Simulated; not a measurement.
# Rh2P, PBEsol: a self-consistent calculation at fixed positions

Program: an electronic-structure code (development build), plane waves with its own PAW datasets. The cell matches entry 1011344 of the Crystallography Open Database, at 0.991 times its volume per atom.

## Input

Lengths are in Å, energies in eV and positions fractional. Keys for the starting density, mixing and convergence are left out.

```yaml
crystal:
  lattice:
    - [0.0, 2.744362, 2.744362]
    - [2.744362, 0.0, 2.744362]
    - [2.744362, 2.744362, 0.0]
  atoms:
    - { symbol: Rh, position: [0.25, 0.25, 0.25], spin: 1, spin_axis: [-0.70243, 0.50295, 0.50362] }
    - { symbol: Rh, position: [0.75, 0.75, 0.75], spin: 1, spin_axis: [0.20728, 0.97828, 0.00083] }
    - { symbol: P, position: [0.0, 0.0, 0.0] }
kpoints:
  mp_grid: { grid: [6, 6, 6], shift: [0.0, 0.0, 0.0] }
magnetization:
  noncollinear: true
  spin_orbit: false
scf:
  occupations: { method: fermi_dirac }
hamiltonian:
  pseudopotentials: { kind: paw }
  xc: pbesol
basis:
  ecutwfc: 420
```

## Result

- Free energy: -13419.9887 eV per cell, -4473.3296 eV per atom (its zero depends on the PAW datasets)
- Energy extrapolated to zero smearing: -13419.9714 eV per cell
- Valence electrons: 39
- k-points at the start of the run: 16
- Spin: spinor wavefunctions, with every site's spin moment under 0.01 μB

Electrons near each atom are the smooth valence density's integral over a sphere (radii in Å: Rh 1.40, P 1.39). The spheres may overlap, only waves up to 11 Å⁻¹ are summed, and the values aren't ionic charges.

| Atom | Electrons |
|---|---|
| Rh 1 | 16.66 |
| Rh 2 | 16.66 |
| P 3 | 5.53 |

Long-wave Fourier components of the smooth valence density, as its integral over the cell times exp(-iG·r), in electrons:

| h k l | d, Å | Re | Im |
|---|---|---|---|
| 0 0 1 | 3.169 | 1.92 | 0.00 |
| 0 1 0 | 3.169 | 1.92 | 0.00 |
| 1 0 0 | 3.169 | 1.92 | 0.00 |
| 1 1 1 | 3.169 | 1.92 | 0.00 |
| 0 1 1 | 2.744 | -18.3 | 0.00 |
| 1 0 1 | 2.744 | -18.3 | 0.00 |
| 1 1 0 | 2.744 | -18.3 | 0.00 |
| 1 2 1 | 1.941 | 12.9 | 0.00 |
| 2 1 1 | 1.941 | 12.9 | 0.00 |
| 0 1 -1 | 1.941 | 12.9 | 0.00 |
| 1 0 -1 | 1.941 | 12.9 | 0.00 |
| 1 1 2 | 1.941 | 12.9 | 0.00 |
| 1 -1 0 | 1.941 | 12.9 | 0.00 |
| 0 1 2 | 1.655 | -0.18 | 0.00 |

This state isn't known to be the ground state.
